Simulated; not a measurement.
# F6CoRb2Na, a composed functional: a self-consistent calculation at fixed positions

Program: an electronic-structure code (development build), plane waves with its own PAW datasets. The cell is a known structure type with other elements put in, at an estimated volume. It was generated, and needn't be a real material.

## Input

Lengths are in Å, energies in eV and positions fractional. Keys for the starting density, mixing and convergence are left out.

```yaml
crystal:
  lattice:
    - [0.0, 5.85013235, 0.0]
    - [5.85013235, 0.0, 0.0]
    - [2.92506617, 2.92506617, -4.28251417]
  atoms:
    - { symbol: F, position: [0.231, 0.231, 0.538] }
    - { symbol: F, position: [0.769, 0.769, 0.462] }
    - { symbol: Co, position: [0.0, 0.0, 0.0] }
    - { symbol: Rb, position: [0.75, 0.25, 0.5] }
    - { symbol: Rb, position: [0.25, 0.75, 0.5] }
    - { symbol: F, position: [0.221, 0.221, 0.0] }
    - { symbol: F, position: [0.221, 0.779, 0.0] }
    - { symbol: F, position: [0.779, 0.779, 0.0] }
    - { symbol: F, position: [0.779, 0.221, 0.0] }
    - { symbol: Na, position: [0.5, 0.5, 0.0] }
kpoints:
  mp_grid: { grid: [4, 4, 4], shift: [0.0, 0.0, 0.0] }
magnetization:
  spin_polarized: false
scf:
  occupations: { method: fermi_dirac }
  lower_state_search: "off"
hamiltonian:
  pseudopotentials: { kind: paw }
  xc: { exchange: r2scan, correlation: pbesol }
basis:
  ecutwfc: 500
```

## Result

- Free energy: -18074.0345 eV per cell, -1807.4034 eV per atom (its zero depends on the PAW datasets)
- Energy extrapolated to zero smearing: -18074.0344 eV per cell
- Valence electrons: 86
- k-points at the start of the run: 13
- Spin: not polarised

Electrons near each atom are the smooth valence density's integral over a sphere (radii in Å: F 0.96, Co 1.39, Rb 1.40, Na 1.40). The spheres may overlap, only waves up to 11 Å⁻¹ are summed, and the values aren't ionic charges.

| Atom | Electrons |
|---|---|
| F 1 | 6.74 |
| F 2 | 6.74 |
| Co 3 | 17.82 |
| Rb 4 | 7.49 |
| Rb 5 | 7.49 |
| F 6 | 6.77 |
| F 7 | 6.77 |
| F 8 | 6.77 |
| F 9 | 6.77 |
| Na 10 | 8.36 |

Long-wave Fourier components of the smooth valence density, as its integral over the cell times exp(-iG·r), in electrons:

| h k l | d, Å | Re | Im |
|---|---|---|---|
| 0 1 1 | 4.831 | 13.1 | 0.00 |
| 1 0 1 | 4.831 | 13.1 | 0.00 |
| 0 1 0 | 4.831 | 13.1 | 0.00 |
| 1 0 0 | 4.831 | 13.1 | 0.00 |
| 0 0 1 | 4.282 | 22.7 | 0.00 |
| 1 1 1 | 4.137 | 23.2 | 0.00 |
| 1 -1 0 | 4.137 | 23.2 | 0.00 |
| 1 1 2 | 2.975 | 17.2 | 0.00 |
| 1 -1 1 | 2.975 | 17.2 | 0.00 |
| 1 -1 -1 | 2.975 | 17.2 | 0.00 |
| 1 1 0 | 2.975 | 17.2 | 0.00 |
| 0 2 1 | 2.925 | 17.3 | 0.00 |
| 2 0 1 | 2.925 | 17.3 | 0.00 |
| 0 1 2 | 2.566 | 5.24 | 0.00 |

This state isn't known to be the ground state.
